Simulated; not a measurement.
# Br2N2Hf2, PBE: a self-consistent calculation at fixed positions

Program: an electronic-structure code (development build), plane waves with its own PAW datasets. The cell is strained, with displaced atoms. It was generated, and needn't be a real material.

## Input

Lengths are in Å, energies in eV and positions fractional. Keys for the starting density, mixing and convergence are left out.

```yaml
crystal:
  lattice:
    - [3.959388, 0.09498, 0.002586]
    - [0.082161, 3.569474, 0.13373]
    - [0.00543, 0.324628, 8.658173]
  atoms:
    - { symbol: Br, position: [0.271513, 0.278051, 0.33467] }
    - { symbol: Br, position: [0.762741, 0.750528, 0.652821] }
    - { symbol: "N", position: [0.248326, 0.258995, 0.958134] }
    - { symbol: "N", position: [0.758874, 0.752572, 0.057181] }
    - { symbol: Hf, position: [0.258471, 0.733419, 0.071628] }
    - { symbol: Hf, position: [0.770882, 0.26093, 0.894686] }
kpoints:
  mp_grid: { grid: [5, 5, 2], shift: [0.0, 0.5, 0.5] }
magnetization:
  spin_polarized: false
scf:
  occupations: { method: fermi_dirac }
  lower_state_search: "off"
hamiltonian:
  pseudopotentials: { kind: paw }
  xc: pbe
basis:
  ecutwfc: 420
```

## Result

- Free energy: -37785.3063 eV per cell, -6297.5511 eV per atom (its zero depends on the PAW datasets)
- Energy extrapolated to zero smearing: -37785.3063 eV per cell
- Valence electrons: 76
- k-points at the start of the run: 25
- Spin: not polarised

Electrons near each atom are the smooth valence density's integral over a sphere (radii in Å: Br 1.40, N 1.02, Hf 1.40). The spheres may overlap, only waves up to 11 Å⁻¹ are summed, and the values aren't ionic charges.

| Atom | Electrons |
|---|---|
| Br 1 | 6.09 |
| Br 2 | 6.11 |
| N 3 | 5.26 |
| N 4 | 5.12 |
| Hf 5 | 24.77 |
| Hf 6 | 24.35 |

Long-wave Fourier components of the smooth valence density, as its integral over the cell times exp(-iG·r), in electrons:

| h k l | d, Å | Re | Im |
|---|---|---|---|
| 0 0 1 | 8.640 | 43.5 | 3.56 |
| 0 0 2 | 4.320 | 21.2 | 2.98 |
| 1 0 0 | 3.956 | 1.61 | -0.17 |
| 1 0 -1 | 3.599 | 25.3 | -5.24 |
| 1 0 1 | 3.595 | -22.5 | -0.01 |
| 0 1 0 | 3.559 | -4.17 | 0.01 |
| 0 1 1 | 3.381 | 13.3 | 2.22 |
| 0 1 -1 | 3.207 | -18.2 | 1.18 |
| 1 0 -2 | 2.920 | 21.3 | -8.81 |
| 1 0 2 | 2.916 | -20.7 | -4.27 |
| 0 0 3 | 2.880 | 6.37 | -0.98 |
| 0 1 2 | 2.854 | 36.7 | 5.97 |
| 1 1 0 | 2.710 | 21.1 | -1.10 |
| 0 1 -2 | 2.651 | -36.6 | 6.11 |

This state isn't known to be the ground state.
